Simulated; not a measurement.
# Nd2Cr2As2O2, PBE: a self-consistent calculation at fixed positions

Program: an electronic-structure code (development build), plane waves with its own PAW datasets. The cell is strained, with displaced atoms. It was generated, and needn't be a real material.

## Input

Lengths are in Å, energies in eV and positions fractional. Keys for the starting density, mixing and convergence are left out.

```yaml
crystal:
  lattice:
    - [3.89904, 0.004504, 0.003239]
    - [0.004504, 4.017264, 0.020215]
    - [0.007242, 0.045196, 8.80903]
  atoms:
    - { symbol: Nd, position: [0.253626, 0.23604, 0.134075] }
    - { symbol: Nd, position: [0.745308, 0.724002, 0.863383] }
    - { symbol: Cr, position: [0.738604, 0.251279, 0.493121] }
    - { symbol: Cr, position: [0.234728, 0.751965, 0.50278] }
    - { symbol: As, position: [0.248854, 0.266676, 0.67484] }
    - { symbol: As, position: [0.737353, 0.758615, 0.332129] }
    - { symbol: O, position: [0.748591, 0.24472, 0.00268] }
    - { symbol: O, position: [0.25121, 0.74957, 0.989087] }
kpoints:
  mp_grid: { grid: [5, 5, 2], shift: [0.0, 0.0, 0.5] }
magnetization:
  spin_polarized: false
scf:
  occupations: { method: fermi_dirac }
  lower_state_search: "off"
hamiltonian:
  pseudopotentials: { kind: paw }
  xc: pbe
basis:
  ecutwfc: 420
```

## Result

- Free energy: -32269.8603 eV per cell, -4033.7325 eV per atom (its zero depends on the PAW datasets)
- Energy extrapolated to zero smearing: -32269.2424 eV per cell
- Valence electrons: 98
- k-points at the start of the run: 25
- Spin: not polarised

Electrons near each atom are the smooth valence density's integral over a sphere (radii in Å: Nd 1.40, Cr 1.40, As 1.40, O 0.95). The spheres may overlap, only waves up to 11 Å⁻¹ are summed, and the values aren't ionic charges.

| Atom | Electrons |
|---|---|
| Nd 1 | 11.61 |
| Nd 2 | 11.65 |
| Cr 3 | 13.42 |
| Cr 4 | 13.43 |
| As 5 | 14.27 |
| As 6 | 14.34 |
| O 7 | 5.71 |
| O 8 | 5.71 |

Long-wave Fourier components of the smooth valence density, as the integral over the cell of the density times exp(-iG·r), in electrons:

| h k l | d, Å | Re | Im |
|---|---|---|---|
| 0 0 1 | 8.809 | -11.8 | 0.39 |
| 0 0 2 | 4.404 | 17.4 | 1.70 |
| 0 1 0 | 4.017 | -1.06 | -0.03 |
| 1 0 0 | 3.899 | -1.12 | -0.01 |
| 0 1 1 | 3.669 | 6.59 | -3.77 |
| 0 1 -1 | 3.641 | -6.69 | 2.51 |
| 1 0 1 | 3.567 | 8.54 | 0.35 |
| 1 0 -1 | 3.563 | -8.96 | -1.37 |
| 0 1 2 | 2.983 | -28.5 | 0.19 |
| 0 1 -2 | 2.953 | 29.4 | 0.81 |
| 0 0 3 | 2.936 | -0.39 | -1.59 |
| 1 0 2 | 2.922 | -28.8 | -0.29 |
| 1 0 -2 | 2.917 | 29.8 | 1.42 |
| 1 1 0 | 2.801 | -4.60 | 0.64 |

This state isn't known to be the ground state. Spin polarisation was switched off, and a magnetic state may lie much lower.
